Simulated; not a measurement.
# N4, r2SCAN: a self-consistent calculation at fixed positions

Program: an electronic-structure code (development build), plane waves with its own PAW datasets. The cell matches entry 1531482 of the Crystallography Open Database, at 0.992 times its volume per atom.

## Input

Lengths are in Å, energies in eV and positions fractional. Keys for the starting density, mixing and convergence are left out.

```yaml
crystal:
  lattice:
    - [3.53142305, 0.0, 0.0]
    - [0.0, 4.73615591, 0.0]
    - [0.0, 0.0, 7.85170678]
  atoms:
    - { symbol: "N", position: [0.6348, 0.0205, 0.25] }
    - { symbol: "N", position: [0.3652, 0.9795, 0.75] }
    - { symbol: "N", position: [0.1348, 0.4795, 0.75] }
    - { symbol: "N", position: [0.8652, 0.5205, 0.25] }
kpoints:
  mp_grid: { grid: [5, 4, 3], shift: [0.5, 0.5, 0.5] }
magnetization:
  spin_polarized: false
scf:
  occupations: { method: cold, width: 0.073 }
  lower_state_search: "off"
hamiltonian:
  pseudopotentials: { kind: paw }
  xc: r2scan
basis:
  ecutwfc: 500
```

## Result

- Free energy: -1511.0165 eV per cell, -377.7541 eV per atom (its zero depends on the PAW datasets)
- Energy extrapolated to zero smearing: -1511.0209 eV per cell
- Valence electrons: 20
- k-points at the start of the run: 12
- Spin: not polarised

Electrons near each atom are the smooth valence density's integral over a sphere (radii in Å: N 1.02). The spheres may overlap, only waves up to 11 Å⁻¹ are summed, and the values aren't ionic charges.

| Atom | Electrons |
|---|---|
| N 1 | 3.94 |
| N 2 | 3.94 |
| N 3 | 3.94 |
| N 4 | 3.94 |

Long-wave Fourier components of the smooth valence density, as its integral over the cell times exp(-iG·r), in electrons:

| h k l | d, Å | Re | Im |
|---|---|---|---|
| 0 0 2 | 3.926 | -14.8 | 0.00 |
| 1 0 1 | 3.221 | 9.79 | 0.00 |
| 1 0 -1 | 3.221 | -9.79 | 0.00 |
| 1 1 0 | 2.831 | -7.65 | 0.00 |
| 1 -1 0 | 2.831 | -7.65 | 0.00 |
| 1 1 1 | 2.663 | 0.93 | 0.00 |
| 1 1 -1 | 2.663 | -0.93 | 0.00 |
| 1 -1 1 | 2.663 | -0.93 | 0.00 |
| 1 -1 -1 | 2.663 | 0.93 | 0.00 |
| 0 2 0 | 2.368 | 9.03 | 0.00 |
| 1 1 2 | 2.296 | 6.01 | 0.00 |
| 1 1 -2 | 2.296 | 6.01 | 0.00 |
| 1 -1 2 | 2.296 | 6.01 | 0.00 |
| 1 -1 -2 | 2.296 | 6.01 | 0.00 |

This state isn't known to be the ground state.
